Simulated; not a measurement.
# Tm2Ir4, r2SCAN: a self-consistent calculation at fixed positions

Program: an electronic-structure code (development build), plane waves with its own PAW datasets. The cell is a known structure type with other elements put in, at an estimated volume. It was generated, and needn't be a real material.

## Input

Lengths are in Å, energies in eV and positions fractional. Keys for the starting density, mixing and convergence are left out.

```yaml
crystal:
  lattice:
    - [0.0, 3.695258, 3.695258]
    - [3.695258, 0.0, 3.695258]
    - [3.695258, 3.695258, 0.0]
  atoms:
    - { symbol: Tm, position: [0.0, 0.0, 0.0] }
    - { symbol: Tm, position: [0.25, 0.25, 0.25] }
    - { symbol: Ir, position: [0.625, 0.625, 0.625] }
    - { symbol: Ir, position: [0.125, 0.625, 0.625] }
    - { symbol: Ir, position: [0.625, 0.625, 0.125] }
    - { symbol: Ir, position: [0.625, 0.125, 0.625] }
kpoints:
  mp_grid: { grid: [4, 4, 4], shift: [0.0, 0.0, 0.0] }
magnetization:
  spin_polarized: false
scf:
  occupations: { method: gaussian, width: 0.0365 }
  lower_state_search: standard
hamiltonian:
  pseudopotentials: { kind: paw }
  xc: r2scan
basis:
  ecutwfc: 500
```

## Result

- Free energy: -73642.8013 eV per cell, -12273.8002 eV per atom (its zero depends on the PAW datasets)
- Energy extrapolated to zero smearing: -73642.7890 eV per cell
- Valence electrons: 114
- k-points at the start of the run: 36 (the crystal's symmetry wasn't imposed)
- Spin: not polarised

Electrons near each atom are the smooth valence density's integral over a sphere (radii in Å: Tm 1.40, Ir 1.40). The spheres may overlap, only waves up to 11 Å⁻¹ are summed, and the values aren't ionic charges.

| Atom | Electrons |
|---|---|
| Tm 1 | 20.98 |
| Tm 2 | 20.98 |
| Ir 3 | 16.33 |
| Ir 4 | 16.33 |
| Ir 5 | 16.33 |
| Ir 6 | 16.33 |

Long-wave Fourier components of the smooth valence density, as its integral over the cell times exp(-iG·r), in electrons:

| h k l | d, Å | Re | Im |
|---|---|---|---|
| 0 1 0 | 4.267 | 0.34 | -0.34 |
| 1 0 0 | 4.267 | 0.34 | -0.34 |
| 1 1 1 | 4.267 | 0.34 | 0.34 |
| 0 0 1 | 4.267 | 0.34 | -0.34 |
| 1 2 1 | 2.613 | 28.7 | 0.00 |
| 1 -1 0 | 2.613 | 28.7 | 0.00 |
| 2 1 1 | 2.613 | 28.7 | 0.00 |
| 0 1 -1 | 2.613 | 28.7 | 0.00 |
| 1 0 -1 | 2.613 | 28.7 | 0.00 |
| 1 1 2 | 2.613 | 28.7 | 0.00 |
| 0 2 1 | 2.228 | 22.5 | 22.5 |
| 1 2 0 | 2.228 | 22.5 | 22.5 |
| 1 -1 1 | 2.228 | 22.5 | -22.5 |
| 1 -1 -1 | 2.228 | 22.5 | 22.5 |

This state isn't known to be the ground state.
